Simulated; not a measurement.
# LaB6, PBE: a self-consistent calculation at fixed positions

Program: an electronic-structure code (development build), plane waves with its own PAW datasets. The cell is a known structure type with other elements put in, then strained and with its atoms displaced. It was generated, and needn't be a real material.

## Input

Lengths are in Å, energies in eV and positions fractional. Keys for the starting density, mixing and convergence are left out.

```yaml
crystal:
  lattice:
    - [4.206002, -0.002682, -0.021305]
    - [-0.002682, 4.217015, 0.05094]
    - [-0.021305, 0.05094, 4.195906]
  atoms:
    - { symbol: La, position: [0.004987, 0.994355, 0.004569] }
    - { symbol: B, position: [0.50542, 0.503982, 0.213515] }
    - { symbol: B, position: [0.501955, 0.499428, 0.793654] }
    - { symbol: B, position: [0.205039, 0.490517, 0.493734] }
    - { symbol: B, position: [0.792132, 0.505484, 0.499761] }
    - { symbol: B, position: [0.496632, 0.208628, 0.496914] }
    - { symbol: B, position: [0.504281, 0.789552, 0.495998] }
kpoints:
  mp_grid: { grid: [4, 4, 4], shift: [0.5, 0.5, 0.0] }
magnetization:
  spin_polarized: false
scf:
  occupations: { method: fermi_dirac, width: 0.0998 }
  lower_state_search: "off"
hamiltonian:
  pseudopotentials: { kind: paw }
  xc: pbe
basis:
  ecutwfc: 420
```

## Result

- Free energy: -7189.1709 eV per cell, -1027.0244 eV per atom (its zero depends on the PAW datasets)
- Energy extrapolated to zero smearing: -7189.1478 eV per cell
- Valence electrons: 29
- k-points at the start of the run: 32
- Spin: not polarised

Electrons near each atom are the smooth valence density's integral over a sphere (radii in Å: La 1.40, B 1.15). The spheres may overlap, only waves up to 11 Å⁻¹ are summed, and the values aren't ionic charges.

| Atom | Electrons |
|---|---|
| La 1 | 8.17 |
| B 2 | 3.65 |
| B 3 | 3.51 |
| B 4 | 3.54 |
| B 5 | 3.61 |
| B 6 | 3.55 |
| B 7 | 3.57 |

Long-wave Fourier components of the smooth valence density, as its integral over the cell times exp(-iG·r), in electrons:

| h k l | d, Å | Re | Im |
|---|---|---|---|
| 0 1 0 | 4.216 | -0.95 | 0.23 |
| 1 0 0 | 4.206 | -0.88 | -0.08 |
| 0 0 1 | 4.195 | -0.97 | -0.39 |
| 0 1 1 | 3.010 | 5.47 | 0.14 |
| 1 0 -1 | 2.985 | 5.30 | -0.09 |
| 1 -1 0 | 2.979 | 5.45 | -0.30 |
| 1 1 0 | 2.976 | 5.06 | -0.12 |
| 1 0 1 | 2.955 | 5.16 | -0.17 |
| 0 1 -1 | 2.938 | 5.13 | 0.22 |
| 1 -1 -1 | 2.457 | 4.04 | -0.10 |
| 1 1 1 | 2.439 | 4.28 | -0.05 |
| 1 1 -1 | 2.416 | 4.20 | 0.09 |
| 1 -1 1 | 2.402 | 3.86 | -0.25 |
| 0 2 0 | 2.108 | 3.18 | 0.11 |

This state isn't known to be the ground state.
